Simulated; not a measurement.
# Bi2K2Se8B2, r2SCAN: a self-consistent calculation at fixed positions

Program: an electronic-structure code (development build), plane waves with its own PAW datasets. The cell is disordered. It was generated, and needn't be a real material.

## Input

Lengths are in Å, energies in eV and positions fractional. Keys for the starting density, mixing and convergence are left out.

```yaml
crystal:
  lattice:
    - [6.01435, -0.249943, 0.315961]
    - [-1.172339, 8.030438, 0.028067]
    - [0.927849, 0.534524, 8.293612]
  atoms:
    - { symbol: Bi, position: [0.419371, 0.448634, 0.564512] }
    - { symbol: Bi, position: [0.181044, 0.076545, 0.439375] }
    - { symbol: K, position: [0.735618, 0.099726, 0.216628] }
    - { symbol: K, position: [0.74522, 0.470829, 0.894242] }
    - { symbol: Se, position: [0.3675, 0.09262, 0.949314] }
    - { symbol: Se, position: [0.299844, 0.641227, 0.864478] }
    - { symbol: Se, position: [0.122442, 0.718609, 0.584454] }
    - { symbol: Se, position: [0.894983, 0.347904, 0.512961] }
    - { symbol: Se, position: [0.039314, 0.174083, 0.773097] }
    - { symbol: Se, position: [0.696902, 0.883842, 0.876364] }
    - { symbol: Se, position: [0.198471, 0.587348, 0.274507] }
    - { symbol: Se, position: [0.017141, 0.804122, 0.07286] }
    - { symbol: B, position: [0.791573, 0.764789, 0.411138] }
    - { symbol: B, position: [0.741402, 0.489033, 0.274441] }
kpoints:
  mp_grid: { grid: [3, 3, 3], shift: [0.5, 0.5, 0.0] }
magnetization:
  spin_polarized: false
scf:
  occupations: { method: fermi_dirac, width: 0.014 }
  lower_state_search: "off"
hamiltonian:
  pseudopotentials: { kind: paw }
  xc: r2scan
basis:
  ecutwfc: 500
```

## Result

- Free energy: -72037.7631 eV per cell, -5145.5545 eV per atom (its zero depends on the PAW datasets)
- Energy extrapolated to zero smearing: -72037.7607 eV per cell
- Valence electrons: 182
- k-points at the start of the run: 14
- Spin: not polarised

Electrons near each atom are the smooth valence density's integral over a sphere (radii in Å: Bi 1.40, K 1.40, Se 1.40, B 1.15). The spheres may overlap, only waves up to 11 Å⁻¹ are summed, and the values aren't ionic charges.

| Atom | Electrons |
|---|---|
| Bi 1 | 12.66 |
| Bi 2 | 12.64 |
| K 3 | 7.84 |
| K 4 | 7.84 |
| Se 5 | 14.76 |
| Se 6 | 14.80 |
| Se 7 | 14.79 |
| Se 8 | 14.87 |
| Se 9 | 14.80 |
| Se 10 | 14.70 |
| Se 11 | 14.72 |
| Se 12 | 14.70 |
| B 13 | 1.97 |
| B 14 | 2.06 |

Long-wave Fourier components of the smooth valence density, as its integral over the cell times exp(-iG·r), in electrons:

| h k l | d, Å | Re | Im |
|---|---|---|---|
| 0 0 1 | 8.226 | 0.84 | 22.2 |
| 0 1 0 | 7.948 | -2.89 | 10.3 |
| 0 1 1 | 5.968 | 31.2 | 22.3 |
| 1 0 0 | 5.835 | 29.2 | -28.0 |
| 0 1 -1 | 5.493 | 22.3 | 17.6 |
| 1 -1 0 | 5.216 | -10.0 | 3.43 |
| 1 0 1 | 5.202 | -14.7 | 4.69 |
| 1 -1 1 | 4.619 | -9.69 | 7.47 |
| 1 0 -1 | 4.413 | -17.8 | 15.3 |
| 1 1 0 | 4.317 | 17.0 | 12.8 |
| 1 -1 -1 | 4.218 | 16.2 | -15.9 |
| 1 1 1 | 4.127 | 2.88 | 12.7 |
| 0 0 2 | 4.113 | 20.3 | 22.5 |
| 0 2 0 | 3.974 | -1.85 | -23.1 |

This state isn't known to be the ground state.
